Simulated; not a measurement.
# Bi4Pr2Au2, PBE: a self-consistent calculation at fixed positions

Program: an electronic-structure code (development build), plane waves with its own PAW datasets. The cell matches entry 1561801 of the Crystallography Open Database, at 1.012 times its volume per atom.

## Input

Lengths are in Å, energies in eV and positions fractional. Keys for the starting density, mixing and convergence are left out.

```yaml
crystal:
  lattice:
    - [4.638657, 0.0, 0.0]
    - [0.0, 4.638657, 0.0]
    - [0.0, 0.0, 9.900941]
  atoms:
    - { symbol: Bi, position: [0.25, 0.25, 0.81824] }
    - { symbol: Bi, position: [0.75, 0.75, 0.18176] }
    - { symbol: Pr, position: [0.75, 0.75, 0.7625] }
    - { symbol: Pr, position: [0.25, 0.25, 0.2375] }
    - { symbol: Bi, position: [0.75, 0.25, 0.5] }
    - { symbol: Bi, position: [0.25, 0.75, 0.5] }
    - { symbol: Au, position: [0.75, 0.25, 0.0] }
    - { symbol: Au, position: [0.25, 0.75, 0.0] }
kpoints:
  mp_grid: { grid: [4, 4, 2], shift: [0.0, 0.0, 0.0] }
magnetization:
  spin_polarized: false
scf:
  occupations: { method: fermi_dirac }
  lower_state_search: "off"
hamiltonian:
  pseudopotentials: { kind: paw }
  xc: pbe
basis:
  ecutwfc: 420
```

## Result

- Free energy: -89757.6391 eV per cell, -11219.7049 eV per atom (its zero depends on the PAW datasets)
- Energy extrapolated to zero smearing: -89757.2062 eV per cell
- Valence electrons: 124
- k-points at the start of the run: 12
- Spin: not polarised

Electrons near each atom are the smooth valence density's integral over a sphere (radii in Å: Bi 1.40, Pr 1.40, Au 1.40). The spheres may overlap, only waves up to 11 Å⁻¹ are summed, and the values aren't ionic charges.

| Atom | Electrons |
|---|---|
| Bi 1 | 12.93 |
| Bi 2 | 12.93 |
| Pr 3 | 10.41 |
| Pr 4 | 10.41 |
| Bi 5 | 12.87 |
| Bi 6 | 12.87 |
| Au 7 | 17.88 |
| Au 8 | 17.88 |

Long-wave Fourier components of the smooth valence density, as its integral over the cell times exp(-iG·r), in electrons:

| h k l | d, Å | Re | Im |
|---|---|---|---|
| 0 0 1 | 9.901 | 21.7 | 0.00 |
| 0 0 2 | 4.950 | 21.4 | 0.00 |
| 0 1 1 | 4.200 | 2.98 | 0.00 |
| 0 1 -1 | 4.200 | -2.98 | 0.00 |
| 1 0 1 | 4.200 | 2.98 | 0.00 |
| 1 0 -1 | 4.200 | -2.98 | 0.00 |
| 0 1 2 | 3.385 | 11.4 | 0.00 |
| 0 1 -2 | 3.385 | -11.4 | 0.00 |
| 1 0 2 | 3.385 | 11.4 | 0.00 |
| 1 0 -2 | 3.385 | -11.4 | 0.00 |
| 0 0 3 | 3.300 | -11.7 | 0.00 |
| 1 1 0 | 3.280 | 12.8 | 0.00 |
| 1 -1 0 | 3.280 | -12.8 | 0.00 |
| 1 1 1 | 3.114 | 0.06 | 0.00 |

This state isn't known to be the ground state.
